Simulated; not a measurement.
# Ge2Te2Zr2, a composed functional: a self-consistent calculation at fixed positions

Program: an electronic-structure code (development build), plane waves with its own PAW datasets. The cell is strained, with displaced atoms. It was generated, and needn't be a real material.

## Input

Lengths are in Å, energies in eV and positions fractional. Keys for the starting density, mixing and convergence are left out.

```yaml
crystal:
  lattice:
    - [3.871478, -0.021264, -0.072525]
    - [-0.021264, 3.901135, -0.089533]
    - [-0.161315, -0.199144, 8.524838]
  atoms:
    - { symbol: Ge, position: [0.990384, 0.0007, 0.010309] }
    - { symbol: Ge, position: [0.487104, 0.487539, 0.999462] }
    - { symbol: Te, position: [0.014263, 0.501995, 0.632207] }
    - { symbol: Te, position: [0.500722, 0.986241, 0.371366] }
    - { symbol: Zr, position: [0.983075, 0.525342, 0.24549] }
    - { symbol: Zr, position: [0.49856, 0.022746, 0.753518] }
kpoints:
  mp_grid: { grid: [5, 5, 2], shift: [0.5, 0.0, 0.5] }
magnetization:
  spin_polarized: false
scf:
  occupations: { method: fermi_dirac }
  lower_state_search: "off"
hamiltonian:
  pseudopotentials: { kind: paw }
  xc: { exchange: r2scan, correlation: pbe }
basis:
  ecutwfc: 500
```

## Result

- Free energy: -30987.7461 eV per cell, -5164.6244 eV per atom (its zero depends on the PAW datasets)
- Energy extrapolated to zero smearing: -30987.7401 eV per cell
- Valence electrons: 84
- k-points at the start of the run: 25
- Spin: not polarised

Electrons near each atom are the smooth valence density's integral over a sphere (radii in Å: Ge 1.40, Te 1.40, Zr 1.40). The spheres may overlap, only waves up to 11 Å⁻¹ are summed, and the values aren't ionic charges.

| Atom | Electrons |
|---|---|
| Ge 1 | 13.09 |
| Ge 2 | 13.10 |
| Te 3 | 14.31 |
| Te 4 | 14.32 |
| Zr 5 | 10.02 |
| Zr 6 | 10.00 |

Long-wave Fourier components of the smooth valence density, as its integral over the cell times exp(-iG·r), in electrons:

| h k l | d, Å | Re | Im |
|---|---|---|---|
| 0 0 1 | 8.513 | 6.83 | -0.59 |
| 0 0 2 | 4.257 | 4.92 | -1.45 |
| 0 1 0 | 3.898 | 0.00 | 0.34 |
| 1 0 0 | 3.869 | -0.06 | -0.45 |
| 0 1 -1 | 3.608 | -2.95 | 0.89 |
| 1 0 -1 | 3.574 | -1.38 | -0.53 |
| 0 1 1 | 3.483 | 2.49 | -4.19 |
| 1 0 1 | 3.473 | 1.83 | 1.48 |
| 0 1 -2 | 2.944 | 0.94 | -18.8 |
| 1 0 -2 | 2.919 | 0.32 | 19.6 |
| 0 0 3 | 2.838 | 31.4 | -2.17 |
| 1 0 2 | 2.811 | -1.17 | -20.2 |
| 0 1 2 | 2.810 | -0.23 | 16.1 |
| 1 -1 0 | 2.763 | -9.25 | -0.15 |

This state isn't known to be the ground state.
